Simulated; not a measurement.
# C4B4Nd2, PBE: a self-consistent calculation at fixed positions

Program: an electronic-structure code (development build), plane waves with its own PAW datasets. The cell matches entry 1521692 of the Crystallography Open Database, at 0.987 times its volume per atom.

## Input

Lengths are in Å, energies in eV and positions fractional. Keys for the starting density, mixing and convergence are left out.

```yaml
crystal:
  lattice:
    - [5.357423, 0.0, 0.0]
    - [0.0, 5.357423, 0.0]
    - [0.0, 0.0, 3.748922]
  atoms:
    - { symbol: C, position: [0.161, 0.661, 0.5] }
    - { symbol: C, position: [0.339, 0.161, 0.5] }
    - { symbol: C, position: [0.839, 0.339, 0.5] }
    - { symbol: C, position: [0.661, 0.839, 0.5] }
    - { symbol: B, position: [0.361, 0.861, 0.5] }
    - { symbol: B, position: [0.139, 0.361, 0.5] }
    - { symbol: B, position: [0.639, 0.139, 0.5] }
    - { symbol: B, position: [0.861, 0.639, 0.5] }
    - { symbol: Nd, position: [0.0, 0.0, 0.0] }
    - { symbol: Nd, position: [0.5, 0.5, 0.0] }
kpoints:
  mp_grid: { grid: [4, 4, 5], shift: [0.5, 0.5, 0.0] }
magnetization:
  spin_polarized: false
scf:
  occupations: { method: fermi_dirac }
  lower_state_search: "off"
hamiltonian:
  pseudopotentials: { kind: paw }
  xc: pbe
basis:
  ecutwfc: 420
```

## Result

- Free energy: -16290.9084 eV per cell, -1629.0908 eV per atom (its zero depends on the PAW datasets)
- Energy extrapolated to zero smearing: -16290.3986 eV per cell
- Valence electrons: 56
- k-points at the start of the run: 9
- Spin: not polarised

Electrons near each atom are the smooth valence density's integral over a sphere (radii in Å: C 1.06, B 1.15, Nd 1.40). The spheres may overlap, only waves up to 11 Å⁻¹ are summed, and the values aren't ionic charges.

| Atom | Electrons |
|---|---|
| C 1 | 4.29 |
| C 2 | 4.29 |
| C 3 | 4.29 |
| C 4 | 4.29 |
| B 5 | 3.80 |
| B 6 | 3.80 |
| B 7 | 3.80 |
| B 8 | 3.80 |
| Nd 9 | 11.63 |
| Nd 10 | 11.63 |

Long-wave Fourier components of the smooth valence density, as its integral over the cell times exp(-iG·r), in electrons:

| h k l | d, Å | Re | Im |
|---|---|---|---|
| 1 1 0 | 3.788 | 10.5 | 0.00 |
| 1 -1 0 | 3.788 | 10.5 | 0.00 |
| 0 0 1 | 3.749 | -2.20 | 0.00 |
| 0 2 0 | 2.679 | 6.44 | 0.00 |
| 2 0 0 | 2.679 | 6.44 | 0.00 |
| 1 1 1 | 2.665 | 15.3 | 0.00 |
| 1 1 -1 | 2.665 | 15.3 | 0.00 |
| 1 -1 1 | 2.665 | 15.3 | 0.00 |
| 1 -1 -1 | 2.665 | 15.3 | 0.00 |
| 1 2 0 | 2.396 | -2.81 | 0.00 |
| 1 -2 0 | 2.396 | 2.81 | 0.00 |
| 2 1 0 | 2.396 | 2.81 | 0.00 |
| 2 -1 0 | 2.396 | -2.81 | 0.00 |
| 0 2 1 | 2.179 | 11.0 | 0.00 |

This state isn't known to be the ground state.
